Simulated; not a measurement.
# Cu2S7K4Nb2, a composed functional: a self-consistent calculation at fixed positions

Program: an electronic-structure code (development build), plane waves with its own PAW datasets. The cell is a crystal's, with a point defect. It was generated, and needn't be a real material.

## Input

Lengths are in Å, energies in eV and positions fractional. Keys for the starting density, mixing and convergence are left out.

```yaml
crystal:
  lattice:
    - [-5.594982, 0.046233, 0.016421]
    - [2.763493, -0.063747, 11.242757]
    - [2.743137, 6.51081, -0.031283]
  atoms:
    - { symbol: Cu, position: [0.633945, 0.273815, 0.251182] }
    - { symbol: Cu, position: [0.361767, 0.73969, 0.726374] }
    - { symbol: S, position: [0.341208, 0.359867, 0.036939] }
    - { symbol: S, position: [0.039542, 0.347931, 0.462277] }
    - { symbol: S, position: [0.437309, 0.128237, 0.474226] }
    - { symbol: S, position: [0.745344, 0.146599, 0.031924] }
    - { symbol: S, position: [0.713242, 0.63134, 0.975714] }
    - { symbol: S, position: [0.004267, 0.64839, 0.592932] }
    - { symbol: S, position: [0.58685, 0.859406, 0.525711] }
    - { symbol: K, position: [0.306466, 0.638231, 0.244447] }
    - { symbol: K, position: [0.955705, 0.884253, 0.272402] }
    - { symbol: K, position: [0.686099, 0.369665, 0.730841] }
    - { symbol: K, position: [0.002054, 0.08895, 0.744547] }
    - { symbol: Nb, position: [0.145564, 0.260318, 0.23177] }
    - { symbol: Nb, position: [0.855188, 0.764035, 0.726391] }
kpoints:
  mp_grid: { grid: [4, 2, 3], shift: [0.0, 0.5, 0.5] }
magnetization:
  spin_polarized: false
scf:
  occupations: { method: gaussian, width: 0.0485 }
  lower_state_search: "off"
hamiltonian:
  pseudopotentials: { kind: paw }
  xc: { exchange: r2scan, correlation: pbesol }
basis:
  ecutwfc: 500
```

## Result

- Free energy: -34970.1064 eV per cell, -2331.3404 eV per atom (its zero depends on the PAW datasets)
- Energy extrapolated to zero smearing: -34970.1064 eV per cell
- Valence electrons: 142
- k-points at the start of the run: 12
- Spin: not polarised

Electrons near each atom are the smooth valence density's integral over a sphere (radii in Å: Cu 1.40, S 1.32, K 1.40, Nb 1.40). The spheres may overlap, only waves up to 11 Å⁻¹ are summed, and the values aren't ionic charges.

| Atom | Electrons |
|---|---|
| Cu 1 | 18.87 |
| Cu 2 | 18.94 |
| S 3 | 5.65 |
| S 4 | 5.50 |
| S 5 | 5.28 |
| S 6 | 5.42 |
| S 7 | 5.30 |
| S 8 | 5.89 |
| S 9 | 5.69 |
| K 10 | 7.83 |
| K 11 | 7.83 |
| K 12 | 7.83 |
| K 13 | 7.84 |
| Nb 14 | 11.59 |
| Nb 15 | 11.77 |

Long-wave Fourier components of the smooth valence density, as its integral over the cell times exp(-iG·r), in electrons:

| h k l | d, Å | Re | Im |
|---|---|---|---|
| 0 1 0 | 11.251 | -4.59 | -2.95 |
| 0 0 1 | 6.533 | -9.45 | 0.14 |
| 0 1 -1 | 5.668 | 36.9 | -10.6 |
| 0 1 1 | 5.632 | -47.2 | -6.05 |
| 0 2 0 | 5.625 | -59.0 | 1.74 |
| 1 0 0 | 5.045 | -4.54 | 5.95 |
| 1 -1 0 | 5.039 | -3.43 | 1.84 |
| 1 0 -1 | 4.994 | -0.84 | 1.69 |
| 1 -1 -1 | 4.976 | 16.2 | 1.34 |
| 0 2 -1 | 4.278 | -4.57 | -8.10 |
| 1 1 0 | 4.264 | 20.4 | 6.24 |
| 1 -2 0 | 4.253 | 23.5 | 1.73 |
| 0 2 1 | 4.248 | 12.2 | -3.66 |
| 1 1 -1 | 4.241 | -11.6 | 0.98 |

This state isn't known to be the ground state.
